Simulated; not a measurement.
# Cu8Ba2S6, r2SCAN: a self-consistent calculation at fixed positions

Program: an electronic-structure code (development build), plane waves with its own PAW datasets. The cell is a crystal's, with a point defect. It was generated, and needn't be a real material.

## Input

Lengths are in Å, energies in eV and positions fractional. Keys for the starting density, mixing and convergence are left out.

```yaml
crystal:
  lattice:
    - [4.049006, -0.070702, -0.031891]
    - [2.145264, -6.997689, 0.015354]
    - [0.081513, 0.046838, -10.106575]
  atoms:
    - { symbol: Cu, position: [0.11315, 0.784441, 0.46787] }
    - { symbol: Cu, position: [0.89258, 0.212853, 0.972478] }
    - { symbol: Cu, position: [0.907463, 0.203874, 0.529471] }
    - { symbol: Cu, position: [0.064238, 0.797436, 0.038158] }
    - { symbol: Ba, position: [0.287038, 0.494114, 0.750294] }
    - { symbol: Ba, position: [0.733745, 0.477953, 0.252212] }
    - { symbol: Cu, position: [0.097741, 0.82112, 0.246789] }
    - { symbol: S, position: [0.906376, 0.148362, 0.754607] }
    - { symbol: S, position: [0.662345, 0.693622, 0.54663] }
    - { symbol: S, position: [0.384927, 0.309073, 0.045257] }
    - { symbol: S, position: [0.343381, 0.310205, 0.444275] }
    - { symbol: S, position: [0.678708, 0.693137, 0.955412] }
    - { symbol: Cu, position: [0.502786, 0.999718, 0.629727] }
    - { symbol: S, position: [0.466519, 0.003117, 0.127845] }
    - { symbol: Cu, position: [0.504095, 0.999878, 0.375793] }
    - { symbol: Cu, position: [0.509184, 0.015942, 0.879273] }
kpoints:
  mp_grid: { grid: [5, 3, 2], shift: [0.0, 0.0, 0.5] }
magnetization:
  spin_polarized: false
scf:
  occupations: { method: fermi_dirac }
  lower_state_search: "off"
hamiltonian:
  pseudopotentials: { kind: paw }
  xc: r2scan
basis:
  ecutwfc: 500
```

## Result

- Free energy: -70420.7660 eV per cell, -4401.2979 eV per atom (its zero depends on the PAW datasets)
- Energy extrapolated to zero smearing: -70420.7264 eV per cell
- Valence electrons: 208
- k-points at the start of the run: 15
- Spin: not polarised

Electrons near each atom are the smooth valence density's integral over a sphere (radii in Å: Cu 1.40, Ba 1.40, S 1.32). The spheres may overlap, only waves up to 11 Å⁻¹ are summed, and the values aren't ionic charges.

| Atom | Electrons |
|---|---|
| Cu 1 | 18.76 |
| Cu 2 | 18.95 |
| Cu 3 | 18.67 |
| Cu 4 | 18.87 |
| Ba 5 | 7.40 |
| Ba 6 | 7.41 |
| Cu 7 | 18.78 |
| S 8 | 5.51 |
| S 9 | 5.48 |
| S 10 | 5.58 |
| S 11 | 5.49 |
| S 12 | 5.52 |
| Cu 13 | 18.56 |
| S 14 | 5.35 |
| Cu 15 | 18.56 |
| Cu 16 | 18.60 |

Long-wave Fourier components of the smooth valence density, as its integral over the cell times exp(-iG·r), in electrons:

| h k l | d, Å | Re | Im |
|---|---|---|---|
| 0 0 1 | 10.105 | -8.12 | -5.62 |
| 0 1 0 | 6.959 | 65.0 | 9.04 |
| 0 1 -1 | 5.757 | -36.0 | -5.96 |
| 0 1 1 | 5.706 | 20.3 | 2.01 |
| 0 0 2 | 5.053 | 43.1 | 11.4 |
| 0 1 -2 | 4.107 | 8.44 | -22.1 |
| 0 1 2 | 4.070 | 15.3 | -0.74 |
| 1 1 0 | 3.923 | 8.05 | 11.8 |
| 1 0 0 | 3.850 | 7.40 | -3.15 |
| 1 1 1 | 3.673 | 16.6 | -15.7 |
| 1 1 -1 | 3.641 | -2.43 | 24.8 |
| 1 0 1 | 3.619 | -3.51 | -14.7 |
| 1 0 -1 | 3.576 | 23.0 | 25.7 |
| 0 2 0 | 3.479 | -16.2 | 7.31 |

This state isn't known to be the ground state.
